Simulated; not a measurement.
# Ni, r2SCAN: a self-consistent calculation at fixed positions

Program: an electronic-structure code (development build), plane waves with its own PAW datasets. The cell is a known structure type with other elements put in, at an estimated volume. It was generated, and needn't be a real material.

## Input

Lengths are in Å, energies in eV and positions fractional. Keys for the starting density, mixing and convergence are left out.

```yaml
crystal:
  lattice:
    - [-1.415947, 1.415947, 1.415947]
    - [1.415947, -1.415947, 1.415947]
    - [1.415947, 1.415947, -1.415947]
  atoms:
    - { symbol: Ni, position: [0.0, 0.0, 0.0] }
kpoints:
  mp_grid: { grid: [9, 9, 9], shift: [0.0, 0.0, 0.0] }
magnetization:
  spin_polarized: false
scf:
  occupations: { method: cold, width: 0.0339 }
  lower_state_search: "off"
hamiltonian:
  pseudopotentials: { kind: paw }
  xc: r2scan
basis:
  ecutwfc: 500
```

## Result

- Free energy: -5845.0657 eV per cell, -5845.0657 eV per atom (its zero depends on the PAW datasets)
- Energy extrapolated to zero smearing: -5845.0656 eV per cell
- Valence electrons: 18
- k-points at the start of the run: 35
- Spin: not polarised

Electrons near each atom are the smooth valence density's integral over a sphere (radii in Å: Ni 1.38). The spheres may overlap, only waves up to 11 Å⁻¹ are summed, and the values aren't ionic charges.

| Atom | Electrons |
|---|---|
| Ni 1 | 17.74 |

Long-wave Fourier components of the smooth valence density, as its integral over the cell times exp(-iG·r), in electrons:

| h k l | d, Å | Re | Im |
|---|---|---|---|
| 0 0 1 | 2.002 | 10.5 | 0.00 |
| 0 1 0 | 2.002 | 10.5 | 0.00 |
| 0 1 -1 | 2.002 | 10.5 | 0.00 |
| 1 0 0 | 2.002 | 10.5 | 0.00 |
| 1 0 -1 | 2.002 | 10.5 | 0.00 |
| 1 -1 0 | 2.002 | 10.5 | 0.00 |
| 1 1 -1 | 1.416 | 7.30 | 0.00 |
| 1 -1 1 | 1.416 | 7.30 | 0.00 |
| 1 -1 -1 | 1.416 | 7.30 | 0.00 |
| 0 1 1 | 1.156 | 5.26 | 0.00 |
| 0 1 -2 | 1.156 | 5.26 | 0.00 |
| 0 2 -1 | 1.156 | 5.26 | 0.00 |
| 1 0 1 | 1.156 | 5.26 | 0.00 |
| 1 0 -2 | 1.156 | 5.26 | 0.00 |

This state isn't known to be the ground state.
